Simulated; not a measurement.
# Rh2MgB2, r2SCAN: a self-consistent calculation at fixed positions

Program: an electronic-structure code (development build), plane waves with its own PAW datasets. The cell is a known structure type with other elements put in, then strained and with its atoms displaced. It was generated, and needn't be a real material.

## Input

Lengths are in Å, energies in eV and positions fractional. Keys for the starting density, mixing and convergence are left out.

```yaml
crystal:
  lattice:
    - [0.102937, 3.67703, -0.068957]
    - [3.521424, 0.102937, -0.008415]
    - [1.824272, 1.98906, -5.247203]
  atoms:
    - { symbol: Rh, position: [0.760084, 0.264257, 0.513634] }
    - { symbol: Rh, position: [0.216023, 0.753489, 0.514626] }
    - { symbol: Mg, position: [0.998476, 0.009518, 0.980336] }
    - { symbol: B, position: [0.338085, 0.328237, 0.367593] }
    - { symbol: B, position: [0.701689, 0.682191, 0.636027] }
kpoints:
  mp_grid: { grid: [5, 5, 4], shift: [0.0, 0.5, 0.0] }
magnetization:
  spin_polarized: false
scf:
  occupations: { method: fermi_dirac }
  lower_state_search: "off"
hamiltonian:
  pseudopotentials: { kind: paw }
  xc: r2scan
basis:
  ecutwfc: 500
```

## Result

- Free energy: -15068.3832 eV per cell, -3013.6766 eV per atom (its zero depends on the PAW datasets)
- Energy extrapolated to zero smearing: -15068.3705 eV per cell
- Valence electrons: 50
- k-points at the start of the run: 51
- Spin: not polarised

Electrons near each atom are the smooth valence density's integral over a sphere (radii in Å: Rh 1.40, Mg 1.40, B 1.15). The spheres may overlap, only waves up to 11 Å⁻¹ are summed, and the values aren't ionic charges.

| Atom | Electrons |
|---|---|
| Rh 1 | 17.58 |
| Rh 2 | 17.61 |
| Mg 3 | 8.64 |
| B 4 | 3.59 |
| B 5 | 4.16 |

Long-wave Fourier components of the smooth valence density, as its integral over the cell times exp(-iG·r), in electrons:

| h k l | d, Å | Re | Im |
|---|---|---|---|
| 0 0 1 | 5.206 | -23.4 | 3.67 |
| 1 0 1 | 3.503 | 2.75 | 1.25 |
| 1 0 0 | 3.422 | 9.33 | 0.51 |
| 0 1 1 | 3.335 | 6.84 | 0.42 |
| 0 1 0 | 3.329 | 5.08 | -0.35 |
| 1 1 1 | 2.615 | -9.92 | 1.40 |
| 0 0 2 | 2.603 | 24.4 | -1.69 |
| 1 0 2 | 2.570 | 10.7 | 1.17 |
| 1 0 -1 | 2.476 | 5.72 | -1.37 |
| 0 1 2 | 2.474 | 7.58 | 1.26 |
| 1 -1 0 | 2.470 | -9.21 | -2.11 |
| 0 1 -1 | 2.466 | 8.77 | -1.22 |
| 1 1 2 | 2.365 | 21.4 | -1.13 |
| 1 1 0 | 2.310 | 21.3 | 0.18 |

This state isn't known to be the ground state.
